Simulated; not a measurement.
# Ir5Eu, PBE: a self-consistent calculation at fixed positions

Program: an electronic-structure code (development build), plane waves with its own PAW datasets. The cell is a known structure type with other elements put in, then strained and with its atoms displaced. It was generated, and needn't be a real material.

## Input

Lengths are in Å, energies in eV and positions fractional. Keys for the starting density, mixing and convergence are left out.

```yaml
crystal:
  lattice:
    - [2.722416, 4.732417, 0.051318]
    - [-2.727604, 4.735412, -0.017231]
    - [0.055929, 0.016057, 4.441786]
  atoms:
    - { symbol: Ir, position: [0.332077, 0.334125, 0.991343] }
    - { symbol: Ir, position: [0.66406, 0.661788, 0.984656] }
    - { symbol: Ir, position: [0.499718, 0.502172, 0.472528] }
    - { symbol: Ir, position: [0.499926, 0.995236, 0.510201] }
    - { symbol: Ir, position: [0.99955, 0.495515, 0.507637] }
    - { symbol: Eu, position: [0.98204, 0.012249, 0.985676] }
kpoints:
  mp_grid: { grid: [4, 4, 4], shift: [0.5, 0.5, 0.0] }
magnetization:
  spin_polarized: false
scf:
  occupations: { method: fermi_dirac }
  lower_state_search: "off"
hamiltonian:
  pseudopotentials: { kind: paw }
  xc: pbe
basis:
  ecutwfc: 420
```

## Result

- Free energy: -68437.4983 eV per cell, -11406.2497 eV per atom (its zero depends on the PAW datasets)
- Energy extrapolated to zero smearing: -68437.0179 eV per cell
- Valence electrons: 102
- k-points at the start of the run: 32
- Spin: not polarised

Electrons near each atom are the smooth valence density's integral over a sphere (radii in Å: Ir 1.40, Eu 1.40). The spheres may overlap, only waves up to 11 Å⁻¹ are summed, and the values aren't ionic charges.

| Atom | Electrons |
|---|---|
| Ir 1 | 15.90 |
| Ir 2 | 15.93 |
| Ir 3 | 15.94 |
| Ir 4 | 15.93 |
| Ir 5 | 15.94 |
| Eu 6 | 14.65 |

Long-wave Fourier components of the smooth valence density, as its integral over the cell times exp(-iG·r), in electrons:

| h k l | d, Å | Re | Im |
|---|---|---|---|
| 1 1 0 | 4.734 | -13.5 | -0.84 |
| 0 1 0 | 4.725 | -14.4 | -0.98 |
| 1 0 0 | 4.720 | -14.2 | 1.32 |
| 0 0 1 | 4.441 | -0.34 | 2.34 |
| 1 0 1 | 3.276 | 9.46 | 2.78 |
| 0 1 -1 | 3.266 | 10.0 | -3.24 |
| 1 1 1 | 3.251 | 11.1 | -1.97 |
| 1 1 -1 | 3.227 | 10.3 | 3.79 |
| 0 1 1 | 3.207 | 9.30 | 0.95 |
| 1 0 -1 | 3.194 | 10.2 | -0.76 |
| 1 2 0 | 2.732 | 17.5 | 0.53 |
| 2 1 0 | 2.729 | 17.4 | 2.02 |
| 1 -1 0 | 2.724 | 17.3 | 2.26 |
| 2 2 0 | 2.367 | 21.6 | 0.85 |

This state isn't known to be the ground state.
